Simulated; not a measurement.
# Si4Er2Pd4, PBE: a self-consistent calculation at fixed positions

Program: an electronic-structure code (development build), plane waves with its own PAW datasets. The cell is strained, with displaced atoms. It was generated, and needn't be a real material.

## Input

Lengths are in Å, energies in eV and positions fractional. Keys for the starting density, mixing and convergence are left out.

```yaml
crystal:
  lattice:
    - [-2.071649, 2.087975, 5.057141]
    - [4.096409, -0.008421, -0.015895]
    - [2.054806, 6.319937, -5.087243]
  atoms:
    - { symbol: Si, position: [0.069943, 0.376917, 0.300952] }
    - { symbol: Si, position: [0.571065, 0.377307, 0.793256] }
    - { symbol: Si, position: [0.387925, 0.542521, 0.193857] }
    - { symbol: Si, position: [0.96277, 0.646937, 0.71604] }
    - { symbol: Er, position: [0.991584, 0.99588, 0.994182] }
    - { symbol: Er, position: [0.503619, 0.004614, 0.501192] }
    - { symbol: Pd, position: [0.096457, 0.221469, 0.610812] }
    - { symbol: Pd, position: [0.63001, 0.264018, 0.125519] }
    - { symbol: Pd, position: [0.355064, 0.754017, 0.867252] }
    - { symbol: Pd, position: [0.885638, 0.74643, 0.378561] }
kpoints:
  mp_grid: { grid: [4, 5, 3], shift: [0.0, 0.0, 0.0] }
magnetization:
  spin_polarized: false
scf:
  occupations: { method: fermi_dirac }
  lower_state_search: "off"
hamiltonian:
  pseudopotentials: { kind: paw }
  xc: pbe
basis:
  ecutwfc: 420
```

## Result

- Free energy: -54614.4062 eV per cell, -5461.4406 eV per atom (its zero depends on the PAW datasets)
- Energy extrapolated to zero smearing: -54613.8027 eV per cell
- Valence electrons: 132
- k-points at the start of the run: 31
- Spin: not polarised

Electrons near each atom are the smooth valence density's integral over a sphere (radii in Å: Si 1.40, Er 1.40, Pd 1.40). The spheres may overlap, only waves up to 11 Å⁻¹ are summed, and the values aren't ionic charges.

| Atom | Electrons |
|---|---|
| Si 1 | 3.84 |
| Si 2 | 3.50 |
| Si 3 | 3.63 |
| Si 4 | 4.03 |
| Er 5 | 19.98 |
| Er 6 | 19.95 |
| Pd 7 | 17.58 |
| Pd 8 | 17.43 |
| Pd 9 | 17.60 |
| Pd 10 | 17.45 |

Long-wave Fourier components of the smooth valence density, as the integral over the cell of the density times exp(-iG·r), in electrons:

| h k l | d, Å | Re | Im |
|---|---|---|---|
| 0 0 1 | 7.784 | -1.61 | 0.74 |
| 1 0 0 | 5.241 | 4.86 | 0.74 |
| 1 0 -1 | 5.056 | -22.2 | -1.32 |
| 0 0 2 | 3.892 | 28.7 | 1.21 |
| 1 0 1 | 3.872 | 26.4 | 0.60 |
| 1 -1 -1 | 3.807 | 26.8 | 0.40 |
| 0 1 0 | 3.787 | 28.9 | -0.41 |
| 1 0 -2 | 3.655 | -0.67 | -0.29 |
| 1 -1 0 | 3.631 | -1.36 | -2.68 |
| 0 1 1 | 3.611 | -5.11 | 4.87 |
| 1 -1 -2 | 3.242 | 1.13 | 2.43 |
| 0 1 -1 | 3.231 | -0.03 | -2.93 |
| 1 -1 1 | 2.940 | -12.9 | -2.10 |
| 0 1 2 | 2.928 | -12.7 | -2.42 |

This state isn't known to be the ground state. Spin polarisation was switched off, and a magnetic state may lie much lower.
